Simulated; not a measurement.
# RhO3Bi, r2SCAN: a self-consistent calculation at fixed positions

Program: an electronic-structure code (development build), plane waves with its own PAW datasets. The cell is a known structure type with other elements put in, at an estimated volume. It was generated, and needn't be a real material.

## Input

Lengths are in Å, energies in eV and positions fractional. Keys for the starting density, mixing and convergence are left out.

```yaml
crystal:
  lattice:
    - [4.05040265, 0.0, 0.0]
    - [0.0, 4.05040265, 0.0]
    - [0.0, 0.0, 4.05040265]
  atoms:
    - { symbol: Rh, position: [0.0, 0.0, 0.0], spin: 4.0 }
    - { symbol: O, position: [0.5, 0.0, 0.0] }
    - { symbol: O, position: [0.0, 0.5, 0.0] }
    - { symbol: O, position: [0.0, 0.0, 0.5] }
    - { symbol: Bi, position: [0.5, 0.5, 0.5] }
kpoints:
  mp_grid: { grid: [5, 5, 5], shift: [0.0, 0.0, 0.0] }
magnetization:
  spin_polarized: true
scf:
  occupations: { method: fermi_dirac, width: 0.0359 }
hamiltonian:
  pseudopotentials: { kind: paw }
  xc: r2scan
basis:
  ecutwfc: 500
```

## Result

- Free energy: -20527.7463 eV per cell, -4105.5493 eV per atom (its zero depends on the PAW datasets)
- Energy extrapolated to zero smearing: -20527.7441 eV per cell
- Valence electrons: 50
- k-points at the start of the run: 10
- Spin: collinear, with every site's spin moment under 0.01 μB

Electrons near each atom are the smooth valence density's integral over a sphere (radii in Å: Rh 1.40, O 0.95, Bi 1.40). The spheres may overlap, only waves up to 11 Å⁻¹ are summed, and the values aren't ionic charges.

| Atom | Electrons |
|---|---|
| Rh 1 | 16.67 |
| O 2 | 5.63 |
| O 3 | 5.63 |
| O 4 | 5.63 |
| Bi 5 | 12.30 |

Long-wave Fourier components of the smooth valence density, as its integral over the cell times exp(-iG·r), in electrons:

| h k l | d, Å | Re | Im |
|---|---|---|---|
| 0 0 1 | 4.050 | 8.01 | 0.00 |
| 0 1 0 | 4.050 | 8.01 | 0.00 |
| 1 0 0 | 4.050 | 8.01 | 0.00 |
| 0 1 1 | 2.864 | 13.2 | 0.00 |
| 0 1 -1 | 2.864 | 13.2 | 0.00 |
| 1 0 1 | 2.864 | 13.2 | 0.00 |
| 1 0 -1 | 2.864 | 13.2 | 0.00 |
| 1 1 0 | 2.864 | 13.2 | 0.00 |
| 1 -1 0 | 2.864 | 13.2 | 0.00 |
| 1 1 1 | 2.338 | -8.35 | 0.00 |
| 1 1 -1 | 2.338 | -8.35 | 0.00 |
| 1 -1 1 | 2.338 | -8.35 | 0.00 |
| 1 -1 -1 | 2.338 | -8.35 | 0.00 |
| 0 0 2 | 2.025 | 20.5 | 0.00 |

This state isn't known to be the ground state.
